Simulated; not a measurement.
# Pt4Tl8, PBE: a self-consistent calculation at fixed positions

Program: an electronic-structure code (development build), plane waves with its own PAW datasets. The cell is strained, with displaced atoms. It was generated, and needn't be a real material.

## Input

Lengths are in Å, energies in eV and positions fractional. Keys for the starting density, mixing and convergence are left out.

```yaml
crystal:
  lattice:
    - [-6.85951, 0.064776, 5.42119]
    - [3.46943, -3.339261, 2.719527]
    - [3.454557, 3.374291, 2.780702]
  atoms:
    - { symbol: Pt, position: [0.114071, 0.120733, 0.13857] }
    - { symbol: Pt, position: [0.650367, 0.606294, 0.649638] }
    - { symbol: Pt, position: [0.380358, 0.375444, 0.383956] }
    - { symbol: Pt, position: [0.860644, 0.84404, 0.839043] }
    - { symbol: Tl, position: [0.407733, 0.916342, 0.253572] }
    - { symbol: Tl, position: [0.935031, 0.401238, 0.744289] }
    - { symbol: Tl, position: [0.331608, 0.499068, 0.805084] }
    - { symbol: Tl, position: [0.827105, 0.047979, 0.29686] }
    - { symbol: Tl, position: [0.072432, 0.590769, 0.268146] }
    - { symbol: Tl, position: [0.590106, 0.063761, 0.734009] }
    - { symbol: Tl, position: [0.17031, 0.99449, 0.679161] }
    - { symbol: Tl, position: [0.678019, 0.519799, 0.139673] }
kpoints:
  mp_grid: { grid: [2, 4, 4], shift: [0.0, 0.5, 0.5] }
magnetization:
  spin_polarized: false
scf:
  occupations: { method: fermi_dirac }
  lower_state_search: "off"
hamiltonian:
  pseudopotentials: { kind: paw }
  xc: pbe
basis:
  ecutwfc: 420
```

## Result

- Free energy: -141643.5297 eV per cell, -11803.6275 eV per atom (its zero depends on the PAW datasets)
- Energy extrapolated to zero smearing: -141643.4627 eV per cell
- Valence electrons: 176
- k-points at the start of the run: 16
- Spin: not polarised

Electrons near each atom are the smooth valence density's integral over a sphere (radii in Å: Pt 1.40, Tl 1.40). The spheres may overlap, only waves up to 11 Å⁻¹ are summed, and the values aren't ionic charges.

| Atom | Electrons |
|---|---|
| Pt 1 | 17.03 |
| Pt 2 | 17.27 |
| Pt 3 | 16.99 |
| Pt 4 | 17.30 |
| Tl 5 | 11.34 |
| Tl 6 | 11.42 |
| Tl 7 | 11.36 |
| Tl 8 | 11.38 |
| Tl 9 | 11.38 |
| Tl 10 | 11.39 |
| Tl 11 | 11.36 |
| Tl 12 | 11.46 |

Long-wave Fourier components of the smooth valence density, as its integral over the cell times exp(-iG·r), in electrons:

| h k l | d, Å | Re | Im |
|---|---|---|---|
| 1 0 0 | 8.511 | 3.13 | 3.78 |
| 0 0 1 | 5.323 | -2.61 | 4.60 |
| 0 1 0 | 5.264 | -2.27 | 0.08 |
| 1 -1 0 | 4.819 | 35.4 | -2.15 |
| 1 0 -1 | 4.798 | 38.0 | 5.55 |
| 0 1 1 | 4.304 | -5.05 | -1.01 |
| 1 0 1 | 4.274 | -3.75 | 2.49 |
| 2 0 0 | 4.255 | -5.09 | 0.57 |
| 1 -1 -1 | 4.253 | 0.90 | -4.65 |
| 1 1 0 | 4.198 | -2.85 | -3.20 |
| 2 -1 0 | 3.589 | -0.60 | 3.25 |
| 2 0 -1 | 3.553 | -2.62 | 2.42 |
| 1 1 1 | 3.529 | -2.47 | -11.4 |
| 2 -1 -1 | 3.446 | 19.8 | -2.11 |

This state isn't known to be the ground state.
